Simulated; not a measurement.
# Ga2Pt, a composed functional: a self-consistent calculation at fixed positions

Program: an electronic-structure code (development build), plane waves with its own PAW datasets. The cell is a known structure type with other elements put in, then strained and with its atoms displaced. It was generated, and needn't be a real material.

## Input

Lengths are in Å, energies in eV and positions fractional. Keys for the starting density, mixing and convergence are left out.

```yaml
crystal:
  lattice:
    - [3.003575, -0.017294, -0.00718]
    - [-0.017294, 2.943602, -0.022651]
    - [-0.014813, -0.046736, 6.14357]
  atoms:
    - { symbol: Ga, position: [0.492627, 0.464297, 0.289693] }
    - { symbol: Ga, position: [0.465257, 0.491436, 0.688124] }
    - { symbol: Pt, position: [0.01998, 0.996732, 0.989517] }
kpoints:
  mp_grid: { grid: [4, 4, 2], shift: [0, 0, 0] }
magnetization:
  spin_polarized: false
scf:
  occupations: { method: fermi_dirac }
hamiltonian:
  pseudopotentials: { kind: paw }
  xc:
    exchange: pbe
    correlation: pbe
    exx: { coeff: 0.302, omega: 0.103 }
basis:
  ecutwfc: 420
```

## Result

The hybrid ran on the mesh above. Its free energy and density were then corrected to a 6×6×3 mesh, by adding the change that a PBE run showed between the two meshes.

- Free energy: -20094.1314 eV per cell, -6698.0438 eV per atom (its zero depends on the PAW datasets)
- Valence electrons: 44
- k-points at the start of the run: 20
- Spin: not polarised

Electrons near each atom are the smooth valence density's integral over a sphere (radii in Å: Ga 1.40, Pt 1.40). The spheres may overlap, only waves up to 11 Å⁻¹ are summed, and the values aren't ionic charges.

| Atom | Electrons |
|---|---|
| Ga 1 | 11.93 |
| Ga 2 | 11.92 |
| Pt 3 | 16.95 |

Long-wave Fourier components of the smooth valence density, as its integral over the cell times exp(-iG·r), in electrons:

| h k l | d, Å | Re | Im |
|---|---|---|---|
| 0 0 1 | 6.143 | 8.50 | 0.53 |
| 0 0 2 | 3.071 | -3.45 | -0.57 |
| 1 0 0 | 3.003 | -7.07 | -3.77 |
| 0 1 0 | 2.943 | -6.99 | -2.27 |
| 1 0 -1 | 2.703 | 13.5 | -1.63 |
| 1 0 1 | 2.693 | 16.3 | 0.75 |
| 0 1 -1 | 2.670 | 16.3 | 0.02 |
| 0 1 1 | 2.639 | 13.3 | 1.63 |
| 1 0 -2 | 2.153 | 19.3 | -1.89 |
| 1 0 2 | 2.142 | 17.5 | 2.98 |
| 0 1 -2 | 2.142 | 17.9 | -0.78 |
| 1 -1 0 | 2.115 | 21.2 | -1.11 |
| 0 1 2 | 2.109 | 18.6 | 4.42 |
| 1 1 0 | 2.090 | 20.7 | 3.15 |

This state isn't known to be the ground state.
